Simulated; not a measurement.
# Ba3Cd2Sb4Pb, r2SCAN with spin-orbit coupling: a self-consistent calculation at fixed positions

Program: an electronic-structure code (development build), plane waves with its own PAW datasets. The cell is a crystal's, with a point defect. It was generated, and needn't be a real material.

## Input

Lengths are in Å, energies in eV and positions fractional. Keys for the starting density, mixing and convergence are left out.

```yaml
crystal:
  lattice:
    - [-0.125725, 5.080338, -0.134326]
    - [9.728838, -2.770505, 0.5477]
    - [2.765437, 0.121272, -6.987664]
  atoms:
    - { symbol: Ba, position: [0.119992, 0.283294, 0.364283] }
    - { symbol: Ba, position: [0.785411, 0.701655, 0.569556] }
    - { symbol: Ba, position: [0.00323, 0.986928, 0.038662] }
    - { symbol: Cd, position: [0.300175, 0.679263, 0.960366] }
    - { symbol: Cd, position: [0.704067, 0.333301, 0.084465] }
    - { symbol: Sb, position: [0.245315, 0.45566, 0.775746] }
    - { symbol: Sb, position: [0.884758, 0.611943, 0.184479] }
    - { symbol: Sb, position: [0.524616, 0.96878, 0.686012] }
    - { symbol: Sb, position: [0.525922, 0.024367, 0.310513] }
    - { symbol: Pb, position: [0.740539, 0.369783, 0.599277] }
kpoints:
  mp_grid: { grid: [4, 2, 3], shift: [0.5, 0.0, 0.0] }
magnetization:
  noncollinear: true
  spin_orbit: true
scf:
  occupations: { method: cold, width: 0.1706 }
hamiltonian:
  pseudopotentials: { kind: paw_fr }
  xc: r2scan
basis:
  ecutwfc: 500
```

## Result

- Free energy: -72218.7390 eV per cell, -7221.8739 eV per atom (its zero depends on the PAW datasets)
- Energy extrapolated to zero smearing: -72218.7353 eV per cell
- Valence electrons: 144
- k-points at the start of the run: 12
- Spin: spinor wavefunctions, with every site's spin moment under 0.01 μB

Electrons near each atom are the smooth valence density's integral over a sphere (radii in Å: Ba 1.40, Cd 1.40, Sb 1.40, Pb 1.40). The spheres may overlap, only waves up to 11 Å⁻¹ are summed, and the values aren't ionic charges.

| Atom | Electrons |
|---|---|
| Ba 1 | 7.41 |
| Ba 2 | 7.41 |
| Ba 3 | 7.35 |
| Cd 4 | 18.86 |
| Cd 5 | 18.72 |
| Sb 6 | 13.16 |
| Sb 7 | 13.27 |
| Sb 8 | 13.15 |
| Sb 9 | 13.23 |
| Pb 10 | 12.16 |

Long-wave Fourier components of the smooth valence density, as its integral over the cell times exp(-iG·r), in electrons:

| h k l | d, Å | Re | Im |
|---|---|---|---|
| 0 1 0 | 9.150 | -18.9 | -2.41 |
| 0 0 1 | 7.110 | 16.3 | -1.23 |
| 0 1 1 | 6.773 | -22.6 | 3.77 |
| 1 -1 0 | 4.968 | -38.7 | -2.95 |
| 0 1 -1 | 4.900 | -7.24 | 16.4 |
| 1 0 0 | 4.809 | -12.9 | 12.3 |
| 0 2 1 | 4.579 | -25.5 | -0.63 |
| 0 2 0 | 4.575 | 10.0 | 7.43 |
| 1 0 1 | 4.254 | 23.9 | -22.8 |
| 1 -1 -1 | 4.148 | 16.2 | -1.20 |
| 1 -2 0 | 4.027 | 4.54 | 3.05 |
| 1 -1 1 | 4.001 | -31.8 | 3.48 |
| 1 -2 -1 | 3.797 | 24.3 | 0.40 |
| 1 1 0 | 3.784 | -0.92 | 2.32 |

This state isn't known to be the ground state.
